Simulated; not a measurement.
# Ca4Si4Mg4, a composed functional: a self-consistent calculation at fixed positions

Program: an electronic-structure code (development build), plane waves with its own PAW datasets. The cell is disordered. It was generated, and needn't be a real material.

## Input

Lengths are in Å, energies in eV and positions fractional. Keys for the starting density, mixing and convergence are left out.

```yaml
crystal:
  lattice:
    - [6.807926, 0.673601, 1.081154]
    - [0.206367, 6.183717, 0.615091]
    - [-0.872313, 0.564107, 6.590064]
  atoms:
    - { symbol: Ca, position: [0.924156, 0.217719, 0.943381] }
    - { symbol: Ca, position: [0.100938, 0.762408, 0.293359] }
    - { symbol: Ca, position: [0.603626, 0.891723, 0.606779] }
    - { symbol: Ca, position: [0.161145, 0.639675, 0.78555] }
    - { symbol: Si, position: [0.864777, 0.507091, 0.566643] }
    - { symbol: Si, position: [0.520814, 0.340042, 0.835373] }
    - { symbol: Si, position: [0.026676, 0.075113, 0.563385] }
    - { symbol: Si, position: [0.438964, 0.565745, 0.102574] }
    - { symbol: Mg, position: [0.727517, 0.804205, 0.055659] }
    - { symbol: Mg, position: [0.340309, 0.992434, 0.956749] }
    - { symbol: Mg, position: [0.319991, 0.199062, 0.304913] }
    - { symbol: Mg, position: [0.705416, 0.297386, 0.326905] }
kpoints:
  mp_grid: { grid: [3, 3, 3], shift: [0.5, 0.5, 0.5] }
magnetization:
  spin_polarized: false
scf:
  occupations: { method: fermi_dirac }
  lower_state_search: "off"
hamiltonian:
  pseudopotentials: { kind: paw }
  xc: { exchange: { rpw86: 0.21, slater: 0.79 }, correlation: lyp }
basis:
  ecutwfc: 420
```

## Result

- Free energy: -17102.7716 eV per cell, -1425.2310 eV per atom (its zero depends on the PAW datasets)
- Energy extrapolated to zero smearing: -17102.6719 eV per cell
- Valence electrons: 96
- k-points at the start of the run: 14
- Spin: not polarised

Electrons near each atom are the smooth valence density's integral over a sphere (radii in Å: Ca 1.40, Si 1.40, Mg 1.40). The spheres may overlap, only waves up to 11 Å⁻¹ are summed, and the values aren't ionic charges.

| Atom | Electrons |
|---|---|
| Ca 1 | 8.63 |
| Ca 2 | 8.62 |
| Ca 3 | 8.51 |
| Ca 4 | 8.62 |
| Si 5 | 3.22 |
| Si 6 | 3.14 |
| Si 7 | 3.14 |
| Si 8 | 3.40 |
| Mg 9 | 8.99 |
| Mg 10 | 9.15 |
| Mg 11 | 9.00 |
| Mg 12 | 9.07 |

Long-wave Fourier components of the smooth valence density, as the integral over the cell of the density times exp(-iG·r), in electrons:

| h k l | d, Å | Re | Im |
|---|---|---|---|
| 1 0 0 | 6.853 | -1.07 | -0.31 |
| 0 0 1 | 6.565 | 9.30 | -5.54 |
| 0 1 0 | 6.058 | 10.9 | 1.09 |
| 0 1 1 | 4.899 | -3.63 | 3.49 |
| 1 1 0 | 4.894 | -3.35 | 0.67 |
| 1 0 1 | 4.761 | 1.39 | -0.46 |
| 1 0 -1 | 4.721 | -1.02 | -4.97 |
| 1 -1 0 | 4.251 | -9.55 | -5.88 |
| 1 1 1 | 4.233 | 2.43 | -10.3 |
| 0 1 -1 | 4.109 | 12.6 | 3.85 |
| 1 -1 -1 | 3.776 | 18.9 | 12.5 |
| 1 1 -1 | 3.674 | -5.02 | -4.24 |
| 2 0 0 | 3.426 | -13.3 | -4.13 |
| 1 -1 1 | 3.391 | -12.3 | -2.83 |

This state isn't known to be the ground state.
